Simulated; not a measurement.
# Si2O6La2, PBEsol with spin-orbit coupling: a self-consistent calculation at fixed positions

Program: an electronic-structure code (development build), plane waves with its own PAW datasets. The cell is a known structure type with other elements put in, then strained and with its atoms displaced. It was generated, and needn't be a real material.

## Input

Lengths are in Å, energies in eV and positions fractional. Keys for the starting density, mixing and convergence are left out.

```yaml
crystal:
  lattice:
    - [2.707885, 1.601408, 4.418809]
    - [-2.732606, 1.602033, 4.433886]
    - [-0.011819, -3.121388, 4.397029]
  atoms:
    - { symbol: Si, position: [0.991631, 0.002119, 0.017766] }
    - { symbol: Si, position: [0.482559, 0.496607, 0.511066] }
    - { symbol: O, position: [0.789775, 0.694853, 0.26219] }
    - { symbol: O, position: [0.263064, 0.809799, 0.681202] }
    - { symbol: O, position: [0.705315, 0.238466, 0.807648] }
    - { symbol: O, position: [0.227168, 0.31647, 0.734335] }
    - { symbol: O, position: [0.751002, 0.215412, 0.292995] }
    - { symbol: O, position: [0.301357, 0.752505, 0.196368] }
    - { symbol: La, position: [0.221199, 0.275498, 0.227238] }
    - { symbol: La, position: [0.746594, 0.743922, 0.755409] }
kpoints:
  mp_grid: { grid: [4, 4, 4], shift: [0.5, 0.5, 0.0] }
magnetization:
  noncollinear: true
  spin_orbit: true
scf:
  occupations: { method: fermi_dirac, width: 0.0254 }
hamiltonian:
  pseudopotentials: { kind: paw_fr }
  xc: pbesol
basis:
  ecutwfc: 420
```

## Result

- Free energy: -16951.3104 eV per cell, -1695.1310 eV per atom (its zero depends on the PAW datasets)
- Energy extrapolated to zero smearing: -16951.3043 eV per cell
- Valence electrons: 66
- k-points at the start of the run: 32
- Spin: spinor wavefunctions, with every site's spin moment under 0.01 μB

Electrons near each atom are the smooth valence density's integral over a sphere (radii in Å: Si 1.40, O 0.95, La 1.40). The spheres may overlap, only waves up to 11 Å⁻¹ are summed, and the values aren't ionic charges.

| Atom | Electrons |
|---|---|
| Si 1 | 4.37 |
| Si 2 | 5.10 |
| O 3 | 5.73 |
| O 4 | 5.71 |
| O 5 | 5.72 |
| O 6 | 5.81 |
| O 7 | 5.75 |
| O 8 | 5.75 |
| La 9 | 8.32 |
| La 10 | 8.27 |

Long-wave Fourier components of the smooth valence density, as its integral over the cell times exp(-iG·r), in electrons:

| h k l | d, Å | Re | Im |
|---|---|---|---|
| 0 1 0 | 4.457 | -1.68 | -0.08 |
| 1 0 0 | 4.443 | -0.37 | -0.07 |
| 0 0 1 | 4.431 | 0.28 | -0.36 |
| 1 1 1 | 4.416 | -2.06 | -0.22 |
| 1 1 0 | 3.868 | 0.95 | -0.43 |
| 0 1 1 | 3.838 | 1.10 | -0.32 |
| 1 0 1 | 3.821 | 1.44 | -1.50 |
| 0 1 -1 | 2.725 | -0.61 | -1.68 |
| 1 0 -1 | 2.725 | -1.22 | 2.00 |
| 1 2 1 | 2.724 | 1.14 | 2.26 |
| 1 -1 0 | 2.720 | -1.24 | 1.18 |
| 2 1 1 | 2.712 | -0.06 | 1.97 |
| 1 1 2 | 2.696 | 0.56 | 0.13 |
| 1 2 0 | 2.333 | 11.5 | -1.34 |

This state isn't known to be the ground state.
